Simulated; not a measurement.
# Cu4Zn2Sn2S8, PBE: a self-consistent calculation at fixed positions

Program: an electronic-structure code (development build), plane waves with its own PAW datasets. The cell is a slab in vacuum. It was generated, and needn't be a real material.

## Input

Lengths are in Å, energies in eV and positions fractional. Keys for the starting density, mixing and convergence are left out.

```yaml
crystal:
  lattice:
    - [5.517602, 0.0, 0.0]
    - [2.68196, 6.204503, 0.0]
    - [0.0, 0.0, 26.72293861]
  atoms:
    - { symbol: Cu, position: [0.94526, 0.094698, 0.34650457] }
    - { symbol: Cu, position: [0.744962, 0.507039, 0.53345105] }
    - { symbol: Cu, position: [0.077932, 0.876655, 0.48743462] }
    - { symbol: Cu, position: [0.846527, 0.266948, 0.67998079] }
    - { symbol: Zn, position: [0.685645, 0.660031, 0.39334303] }
    - { symbol: Zn, position: [0.46142, 0.094584, 0.58643885] }
    - { symbol: Sn, position: [0.377355, 0.279014, 0.43475009] }
    - { symbol: Sn, position: [0.1442, 0.667681, 0.63210403] }
    - { symbol: S, position: [0.777116, 0.998834, 0.4105999] }
    - { symbol: S, position: [0.556313, 0.403492, 0.6096914] }
    - { symbol: S, position: [0.083498, 0.362099, 0.37054256] }
    - { symbol: S, position: [0.848318, 0.785861, 0.5522666] }
    - { symbol: S, position: [0.338313, 0.769991, 0.32001921] }
    - { symbol: S, position: [0.126061, 0.180657, 0.51233122] }
    - { symbol: S, position: [0.484778, 0.584254, 0.47088025] }
    - { symbol: S, position: [0.284157, 0.007517, 0.64968939] }
kpoints:
  mp_grid: { grid: [4, 3, 1], shift: [0.5, 0.0, 0.0] }
magnetization:
  spin_polarized: false
scf:
  occupations: { method: fermi_dirac }
hamiltonian:
  pseudopotentials: { kind: paw }
  xc: pbe
basis:
  ecutwfc: 420
efield:
  axis: 3
  dipole_correction: true
```

## Result

- Free energy: -52405.0732 eV per cell, -3275.3171 eV per atom (its zero depends on the PAW datasets)
- Energy extrapolated to zero smearing: -52404.9033 eV per cell
- Valence electrons: 176
- k-points at the start of the run: 6
- Spin: not polarised

Electrons near each atom are the smooth valence density's integral over a sphere (radii in Å: Cu 1.40, Zn 1.40, Sn 1.40, S 1.32). The spheres may overlap, only waves up to 11 Å⁻¹ are summed, and the values aren't ionic charges.

| Atom | Electrons |
|---|---|
| Cu 1 | 18.44 |
| Cu 2 | 18.73 |
| Cu 3 | 18.49 |
| Cu 4 | 18.08 |
| Zn 5 | 11.04 |
| Zn 6 | 11.33 |
| Sn 7 | 12.35 |
| Sn 8 | 12.17 |
| S 9 | 5.44 |
| S 10 | 5.41 |
| S 11 | 5.41 |
| S 12 | 5.36 |
| S 13 | 5.00 |
| S 14 | 5.27 |
| S 15 | 5.43 |
| S 16 | 5.32 |

Long-wave Fourier components of the smooth valence density, as its integral over the cell times exp(-iG·r), in electrons:

| h k l | d, Å | Re | Im |
|---|---|---|---|
| 0 0 1 | 26.723 | -135 | 4.48 |
| 0 0 2 | 13.361 | 46.6 | -2.35 |
| 0 0 3 | 8.908 | 19.3 | -3.73 |
| 0 0 4 | 6.681 | -24.9 | 4.57 |
| 0 1 0 | 6.205 | 5.11 | -11.4 |
| 0 1 1 | 6.044 | 6.97 | -9.68 |
| 0 1 -1 | 6.044 | -9.09 | 13.6 |
| 0 1 2 | 5.627 | -10.1 | 29.3 |
| 0 1 -2 | 5.627 | -3.85 | 2.67 |
| 0 0 5 | 5.345 | -8.29 | 3.59 |
| 0 1 3 | 5.091 | 1.39 | -28.1 |
| 0 1 -3 | 5.091 | 19.8 | -18.3 |
| 1 0 0 | 5.065 | 23.5 | 14.6 |
| 1 1 0 | 5.018 | 30.6 | -19.1 |

This state isn't known to be the ground state.
